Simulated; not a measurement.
# Pd4Si4Th2, PBE: a self-consistent calculation at fixed positions

Program: an electronic-structure code (development build), plane waves with its own PAW datasets. The cell is strained, with displaced atoms. It was generated, and needn't be a real material.

## Input

Lengths are in Å, energies in eV and positions fractional. Keys for the starting density, mixing and convergence are left out.

```yaml
crystal:
  lattice:
    - [-2.093463, 2.09731, 4.939777]
    - [4.119854, -0.049344, -0.007483]
    - [1.994775, 6.092128, -4.897099]
  atoms:
    - { symbol: Pd, position: [0.171313, 0.277125, 0.653176] }
    - { symbol: Pd, position: [0.660492, 0.233596, 0.156461] }
    - { symbol: Pd, position: [0.388326, 0.779405, 0.87294] }
    - { symbol: Pd, position: [0.85818, 0.775344, 0.390862] }
    - { symbol: Si, position: [0.035967, 0.283789, 0.322177] }
    - { symbol: Si, position: [0.603251, 0.310937, 0.860544] }
    - { symbol: Si, position: [0.50108, 0.606922, 0.200042] }
    - { symbol: Si, position: [0.971054, 0.636421, 0.69057] }
    - { symbol: Th, position: [0.92308, 0.982191, 0.964199] }
    - { symbol: Th, position: [0.531473, 0.008998, 0.486242] }
kpoints:
  mp_grid: { grid: [4, 5, 3], shift: [0.5, 0.0, 0.0] }
magnetization:
  spin_polarized: false
scf:
  occupations: { method: fermi_dirac }
  lower_state_search: "off"
hamiltonian:
  pseudopotentials: { kind: paw }
  xc: pbe
basis:
  ecutwfc: 420
```

## Result

- Free energy: -56903.0778 eV per cell, -5690.3078 eV per atom (its zero depends on the PAW datasets)
- Energy extrapolated to zero smearing: -56902.9991 eV per cell
- Valence electrons: 112
- k-points at the start of the run: 30
- Spin: not polarised

Electrons near each atom are the smooth valence density's integral over a sphere (radii in Å: Pd 1.40, Si 1.40, Th 1.40). The spheres may overlap, only waves up to 11 Å⁻¹ are summed, and the values aren't ionic charges.

| Atom | Electrons |
|---|---|
| Pd 1 | 17.73 |
| Pd 2 | 18.25 |
| Pd 3 | 17.97 |
| Pd 4 | 18.29 |
| Si 5 | 4.60 |
| Si 6 | 4.55 |
| Si 7 | 4.32 |
| Si 8 | 4.11 |
| Th 9 | 8.81 |
| Th 10 | 8.64 |

Long-wave Fourier components of the smooth valence density, as its integral over the cell times exp(-iG·r), in electrons:

| h k l | d, Å | Re | Im |
|---|---|---|---|
| 0 0 1 | 7.533 | -1.26 | 2.10 |
| 1 0 0 | 5.149 | -3.30 | 8.31 |
| 1 0 -1 | 4.925 | -47.3 | 0.42 |
| 1 -1 -1 | 3.805 | -0.97 | 0.41 |
| 0 1 0 | 3.796 | 11.4 | -0.86 |
| 1 0 1 | 3.794 | 16.3 | 2.10 |
| 0 0 2 | 3.767 | -1.24 | 6.10 |
| 1 -1 0 | 3.656 | -0.49 | 6.52 |
| 0 1 1 | 3.585 | -0.14 | -2.19 |
| 1 0 -2 | 3.536 | 4.86 | 5.40 |
| 0 1 -1 | 3.223 | 3.37 | 1.30 |
| 1 -1 -2 | 3.185 | 2.92 | -2.80 |
| 1 -1 1 | 2.939 | -33.7 | 5.55 |
| 0 1 2 | 2.869 | -32.1 | 17.0 |

This state isn't known to be the ground state.
